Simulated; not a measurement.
# Br4S4Sb4, r2SCAN: a self-consistent calculation at fixed positions

Program: an electronic-structure code (development build), plane waves with its own PAW datasets. The cell is strained, with displaced atoms. It was generated, and needn't be a real material.

## Input

Lengths are in Å, energies in eV and positions fractional. Keys for the starting density, mixing and convergence are left out.

```yaml
crystal:
  lattice:
    - [8.038109, -0.011434, -0.204416]
    - [-0.013561, 9.938777, 0.167205]
    - [-0.098334, 0.067813, 4.073105]
  atoms:
    - { symbol: Br, position: [0.52372, 0.825786, 0.220554] }
    - { symbol: Br, position: [0.49712, 0.177724, 0.779688] }
    - { symbol: Br, position: [0.009962, 0.691136, 0.224847] }
    - { symbol: Br, position: [0.974077, 0.322564, 0.72646] }
    - { symbol: S, position: [0.839859, 0.035944, 0.231903] }
    - { symbol: S, position: [0.153194, 0.951642, 0.76352] }
    - { symbol: S, position: [0.33674, 0.457715, 0.275095] }
    - { symbol: S, position: [0.656975, 0.55394, 0.761893] }
    - { symbol: Sb, position: [0.125234, 0.122783, 0.224341] }
    - { symbol: Sb, position: [0.885291, 0.865938, 0.739551] }
    - { symbol: Sb, position: [0.614546, 0.362118, 0.212693] }
    - { symbol: Sb, position: [0.365184, 0.631758, 0.776191] }
kpoints:
  mp_grid: { grid: [3, 2, 5], shift: [0.5, 0.0, 0.0] }
magnetization:
  spin_polarized: false
scf:
  occupations: { method: fermi_dirac }
  lower_state_search: "off"
hamiltonian:
  pseudopotentials: { kind: paw }
  xc: r2scan
basis:
  ecutwfc: 500
```

## Result

- Free energy: -40796.4931 eV per cell, -3399.7078 eV per atom (its zero depends on the PAW datasets)
- Energy extrapolated to zero smearing: -40796.4930 eV per cell
- Valence electrons: 112
- k-points at the start of the run: 16
- Spin: not polarised

Electrons near each atom are the smooth valence density's integral over a sphere (radii in Å: Br 1.40, S 1.32, Sb 1.40). The spheres may overlap, only waves up to 11 Å⁻¹ are summed, and the values aren't ionic charges.

| Atom | Electrons |
|---|---|
| Br 1 | 6.04 |
| Br 2 | 6.07 |
| Br 3 | 6.09 |
| Br 4 | 6.02 |
| S 5 | 5.34 |
| S 6 | 5.43 |
| S 7 | 5.32 |
| S 8 | 5.27 |
| Sb 9 | 12.86 |
| Sb 10 | 13.01 |
| Sb 11 | 12.87 |
| Sb 12 | 12.84 |

Long-wave Fourier components of the smooth valence density, as the integral over the cell of the density times exp(-iG·r), in electrons:

| h k l | d, Å | Re | Im |
|---|---|---|---|
| 0 1 0 | 9.935 | 1.53 | 1.31 |
| 1 0 0 | 8.031 | 0.75 | -0.36 |
| 1 -1 0 | 6.250 | 24.6 | -1.65 |
| 1 1 0 | 6.241 | 26.3 | 2.86 |
| 0 2 0 | 4.967 | -2.02 | 0.69 |
| 1 -2 0 | 4.227 | 25.2 | -2.74 |
| 1 2 0 | 4.222 | -23.5 | -1.41 |
| 0 0 1 | 4.068 | 7.37 | 0.30 |
| 2 0 0 | 4.015 | 11.9 | -0.60 |
| 0 1 1 | 3.809 | -19.7 | -2.08 |
| 2 -1 0 | 3.725 | 25.0 | -0.74 |
| 0 1 -1 | 3.721 | 19.0 | 0.35 |
| 2 1 0 | 3.721 | -22.0 | -2.51 |
| 1 0 -1 | 3.703 | -3.02 | -1.83 |

This state isn't known to be the ground state.
